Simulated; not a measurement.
# B2Er, PBE +U: a self-consistent calculation at fixed positions

Program: an electronic-structure code (development build), plane waves with its own PAW datasets. The cell is a known structure type with other elements put in, then strained and with its atoms displaced. It was generated, and needn't be a real material.

## Input

Lengths are in Å, energies in eV and positions fractional. Keys for the starting density, mixing and convergence are left out.

```yaml
crystal:
  lattice:
    - [1.657807, 2.864991, 0.007019]
    - [-1.651866, 2.861561, 0.007037]
    - [-2.1e-05, 0.009336, 3.809281]
  atoms:
    - { symbol: B, position: [0.312639, 0.316539, 0.475452], spin: 0.0 }
    - { symbol: B, position: [0.678102, 0.669447, 0.510965], spin: 0.0 }
    - { symbol: Er, position: [0.003076, 0.999878, 0.008755], spin: 3.0 }
kpoints:
  mp_grid: { grid: [6, 6, 5], shift: [0.5, 0.0, 0.0] }
magnetization:
  spin_polarized: true
scf:
  occupations: { method: cold, width: 0.0163 }
hamiltonian:
  pseudopotentials: { kind: paw }
  xc: pbe
  hubbard:
    projectors: all-electron-ortho-atomic
    sites: [{ species: Er, l: f, u_eff: 4.02 }]
basis:
  ecutwfc: 420
```

## Result

- Free energy: -12400.0046 eV per cell, -4133.3349 eV per atom (its zero depends on the PAW datasets)
- Energy extrapolated to zero smearing: -12400.0045 eV per cell
- Valence electrons: 28
- k-points at the start of the run: 90
- Spin: collinear
- Total spin moment of the cell: about 3.0 μB

Electrons near each atom are the smooth valence density's integral over a sphere (radii in Å: B 1.15, Er 1.40). The spheres may overlap, only waves up to 11 Å⁻¹ are summed, and the values aren't ionic charges. The spin moments are the program's own, from other spheres that don't overlap.

| Atom | Electrons | Spin moment, μB |
|---|---|---|
| B 1 | 2.96 | -0.01 |
| B 2 | 2.94 | -0.01 |
| Er 3 | 20.08 | 2.98 |

Eigenvalues of the Hubbard occupation matrices (spin up; spin down):

- Er 3 4f: 1.00 1.00 1.00 1.00 1.00 1.00 1.00; 0.01 0.01 0.02 1.00 1.00 1.00 1.00

Long-wave Fourier components of the smooth valence density, as its integral over the cell times exp(-iG·r), in electrons:

| h k l | d, Å | Re | Im |
|---|---|---|---|
| 0 0 1 | 3.809 | 12.8 | -1.08 |
| 1 0 0 | 2.868 | 12.8 | -0.30 |
| 1 1 0 | 2.863 | 12.2 | -0.38 |
| 0 1 0 | 2.863 | 12.7 | -0.05 |
| 1 1 1 | 2.294 | 12.7 | -0.70 |
| 1 0 1 | 2.294 | 12.0 | -0.82 |
| 0 1 1 | 2.291 | 12.1 | -0.57 |
| 1 0 -1 | 2.289 | 12.4 | 0.40 |
| 0 1 -1 | 2.286 | 12.4 | 0.64 |
| 1 1 -1 | 2.283 | 12.4 | 0.45 |
| 0 0 2 | 1.905 | 10.1 | -0.96 |
| 2 1 0 | 1.655 | 8.00 | -0.27 |
| 1 -1 0 | 1.655 | 7.96 | -0.16 |
| 1 2 0 | 1.652 | 7.99 | -0.11 |

This state isn't known to be the ground state. An open f shell has many self-consistent states, and a run often ends in a higher one.
